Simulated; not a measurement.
# Au4Sb8, a composed functional: a self-consistent calculation at fixed positions

Program: an electronic-structure code (development build), plane waves with its own PAW datasets. The cell matches entry 1510289 of the Crystallography Open Database, at 1.002 times its volume per atom.

## Input

Lengths are in Å, energies in eV and positions fractional. Keys for the starting density, mixing and convergence are left out.

```yaml
crystal:
  lattice:
    - [6.6655521, 0.0, 0.0]
    - [0.0, 6.6655521, 0.0]
    - [0.0, 0.0, 6.6655521]
  atoms:
    - { symbol: Au, position: [0.0, 0.0, 0.0] }
    - { symbol: Au, position: [0.5, 0.0, 0.5] }
    - { symbol: Au, position: [0.5, 0.5, 0.0] }
    - { symbol: Au, position: [0.0, 0.5, 0.5] }
    - { symbol: Sb, position: [0.375, 0.375, 0.375] }
    - { symbol: Sb, position: [0.125, 0.625, 0.875] }
    - { symbol: Sb, position: [0.875, 0.125, 0.625] }
    - { symbol: Sb, position: [0.625, 0.875, 0.125] }
    - { symbol: Sb, position: [0.625, 0.625, 0.625] }
    - { symbol: Sb, position: [0.875, 0.375, 0.125] }
    - { symbol: Sb, position: [0.125, 0.875, 0.375] }
    - { symbol: Sb, position: [0.375, 0.125, 0.875] }
kpoints:
  mp_grid: { grid: [3, 3, 3], shift: [0.5, 0.5, 0.5] }
magnetization:
  spin_polarized: false
scf:
  occupations: { method: fermi_dirac }
  lower_state_search: "off"
hamiltonian:
  pseudopotentials: { kind: paw }
  xc: { exchange: pbe, correlation: pbe }
basis:
  ecutwfc: 420
```

## Result

- Free energy: -104473.8187 eV per cell, -8706.1516 eV per atom (its zero depends on the PAW datasets)
- Energy extrapolated to zero smearing: -104473.6847 eV per cell
- Valence electrons: 196
- k-points at the start of the run: 4
- Spin: not polarised

Electrons near each atom are the smooth valence density's integral over a sphere (radii in Å: Au 1.40, Sb 1.40). The spheres may overlap, only waves up to 11 Å⁻¹ are summed, and the values aren't ionic charges.

| Atom | Electrons |
|---|---|
| Au 1 | 17.98 |
| Au 2 | 17.98 |
| Au 3 | 17.98 |
| Au 4 | 17.98 |
| Sb 5 | 13.09 |
| Sb 6 | 13.09 |
| Sb 7 | 13.09 |
| Sb 8 | 13.09 |
| Sb 9 | 13.09 |
| Sb 10 | 13.09 |
| Sb 11 | 13.09 |
| Sb 12 | 13.09 |

Long-wave Fourier components of the smooth valence density, as its integral over the cell times exp(-iG·r), in electrons:

| h k l | d, Å | Re | Im |
|---|---|---|---|
| 1 1 1 | 3.848 | 26.1 | 0.00 |
| 1 1 -1 | 3.848 | 26.1 | 0.00 |
| 1 -1 1 | 3.848 | 26.1 | 0.00 |
| 1 -1 -1 | 3.848 | 26.1 | 0.00 |
| 0 0 2 | 3.333 | 50.9 | 0.00 |
| 0 2 0 | 3.333 | 50.9 | 0.00 |
| 2 0 0 | 3.333 | 50.9 | 0.00 |
| 0 2 1 | 2.981 | 49.7 | 0.00 |
| 0 2 -1 | 2.981 | -49.7 | 0.00 |
| 1 0 2 | 2.981 | 49.7 | 0.00 |
| 1 0 -2 | 2.981 | -49.7 | 0.00 |
| 2 1 0 | 2.981 | 49.7 | 0.00 |
| 2 -1 0 | 2.981 | -49.7 | 0.00 |
| 1 1 2 | 2.721 | -32.5 | 0.00 |

This state isn't known to be the ground state.
